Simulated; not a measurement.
# F2, PBE: a self-consistent calculation at fixed positions

Program: an electronic-structure code (development build), plane waves with its own PAW datasets. The system is an isolated atom, molecule or cluster in a periodic box.

## Input

Lengths are in Å, energies in eV and positions fractional. Keys for the starting density, mixing and convergence are left out.

```yaml
crystal:
  lattice:
    - [9.098801, 0.0, 0.0]
    - [0.0, 9.68209, 0.0]
    - [0.0, 0.0, 6.578207]
  atoms:
    - { symbol: F, position: [0.364752, 0.43793, 0.287022] }
    - { symbol: F, position: [0.280616, 0.458609, 0.121927] }
kpoints:
  mp_grid: { grid: [1, 1, 1], shift: [0.0, 0.0, 0.0] }
magnetization:
  spin_polarized: false
scf:
  occupations: { method: fermi_dirac }
  lower_state_search: "off"
hamiltonian:
  pseudopotentials: { kind: paw }
  xc: pbe
basis:
  ecutwfc: 420
```

## Result

- Free energy: -1611.0884 eV per cell, -805.5442 eV per atom (its zero depends on the PAW datasets)
- Energy extrapolated to zero smearing: -1611.0884 eV per cell
- Valence electrons: 14
- k-points at the start of the run: 1
- Spin: not polarised

Electrons near each atom are the smooth valence density's integral over a sphere (radii in Å: F 0.96). The spheres may overlap, only waves up to 11 Å⁻¹ are summed, and the values aren't ionic charges.

| Atom | Electrons |
|---|---|
| F 1 | 6.72 |
| F 2 | 6.72 |

Long-wave Fourier components of the smooth valence density, as its integral over the cell times exp(-iG·r), in electrons:

| h k l | d, Å | Re | Im |
|---|---|---|---|
| 0 1 0 | 9.682 | -12.8 | -4.33 |
| 1 0 0 | 9.099 | -5.76 | -11.7 |
| 1 1 0 | 6.630 | 1.69 | 12.8 |
| 1 -1 0 | 6.630 | 8.77 | 8.83 |
| 0 0 1 | 6.578 | 3.22 | -11.0 |
| 0 1 1 | 5.441 | -6.59 | 9.40 |
| 0 1 -1 | 5.441 | 0.42 | -10.7 |
| 1 0 1 | 5.331 | -8.90 | 1.53 |
| 1 0 -1 | 5.331 | 9.05 | -8.31 |
| 0 2 0 | 4.841 | 9.82 | 7.47 |
| 1 1 1 | 4.670 | 9.22 | 1.43 |
| 1 1 -1 | 4.670 | -10.7 | 4.76 |
| 1 -1 1 | 4.670 | 7.21 | -3.90 |
| 1 -1 -1 | 4.670 | -5.84 | 10.6 |

This state isn't known to be the ground state.
